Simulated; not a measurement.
# Ge2Hf2O8, a composed functional: a self-consistent calculation at fixed positions

Program: an electronic-structure code (development build), plane waves with its own PAW datasets. The cell is strained, with displaced atoms. It was generated, and needn't be a real material.

## Input

Lengths are in Å, energies in eV and positions fractional. Keys for the starting density, mixing and convergence are left out.

```yaml
crystal:
  lattice:
    - [0.008009, 4.835454, 0.037521]
    - [4.860053, 0.008009, 0.003906]
    - [2.429815, 2.381228, -5.249546]
  atoms:
    - { symbol: Ge, position: [0.994221, 0.029591, 0.983464] }
    - { symbol: Ge, position: [0.779727, 0.284739, 0.493684] }
    - { symbol: Hf, position: [0.45318, 0.49746, 0.035741] }
    - { symbol: Hf, position: [0.275846, 0.735842, 0.493403] }
    - { symbol: O, position: [0.282302, 0.382805, 0.822315] }
    - { symbol: O, position: [0.089154, 0.153593, 0.347053] }
    - { symbol: O, position: [0.945762, 0.826531, 0.809337] }
    - { symbol: O, position: [0.577812, 0.516895, 0.347389] }
    - { symbol: O, position: [0.488516, 0.881991, 0.692572] }
    - { symbol: O, position: [0.675097, 0.069757, 0.136382] }
    - { symbol: O, position: [0.818063, 0.458241, 0.66924] }
    - { symbol: O, position: [0.194661, 0.748572, 0.12428] }
kpoints:
  mp_grid: { grid: [4, 4, 4], shift: [0.0, 0.0, 0.0] }
magnetization:
  spin_polarized: false
scf:
  occupations: { method: fermi_dirac }
  lower_state_search: "off"
hamiltonian:
  pseudopotentials: { kind: paw }
  xc:
    exchange: { pbe: { weight: 1.0, kappa: 1.276, mu: 0.2507 } }
    correlation: pbe
basis:
  ecutwfc: 420
```

## Result

- Free energy: -44758.4243 eV per cell, -3729.8687 eV per atom (its zero depends on the PAW datasets)
- Energy extrapolated to zero smearing: -44758.4243 eV per cell
- Valence electrons: 128
- k-points at the start of the run: 36
- Spin: not polarised

Electrons near each atom are the smooth valence density's integral over a sphere (radii in Å: Ge 1.40, Hf 1.40, O 0.95). The spheres may overlap, only waves up to 11 Å⁻¹ are summed, and the values aren't ionic charges.

| Atom | Electrons |
|---|---|
| Ge 1 | 15.32 |
| Ge 2 | 15.04 |
| Hf 3 | 24.50 |
| Hf 4 | 24.21 |
| O 5 | 5.85 |
| O 6 | 5.90 |
| O 7 | 5.78 |
| O 8 | 5.96 |
| O 9 | 5.74 |
| O 10 | 6.03 |
| O 11 | 5.87 |
| O 12 | 5.95 |

Long-wave Fourier components of the smooth valence density, as the integral over the cell of the density times exp(-iG·r), in electrons:

| h k l | d, Å | Re | Im |
|---|---|---|---|
| 0 0 1 | 5.270 | 0.44 | -1.89 |
| 1 0 0 | 4.421 | -10.0 | -14.7 |
| 0 1 0 | 4.416 | -14.3 | 10.2 |
| 0 1 1 | 4.411 | -4.36 | -6.02 |
| 1 0 1 | 4.369 | -7.88 | 6.98 |
| 1 1 1 | 3.433 | -0.03 | 9.34 |
| 1 -1 0 | 3.422 | 0.76 | 12.1 |
| 1 1 0 | 2.893 | 53.2 | -1.34 |
| 1 -1 -1 | 2.883 | 42.7 | 6.36 |
| 1 0 -1 | 2.863 | -1.53 | -6.12 |
| 1 1 2 | 2.861 | 54.3 | -2.80 |
| 1 -1 1 | 2.857 | 48.5 | 1.85 |
| 0 1 -1 | 2.849 | 3.25 | -8.06 |
| 0 1 2 | 2.845 | -3.66 | 7.95 |

This state isn't known to be the ground state.
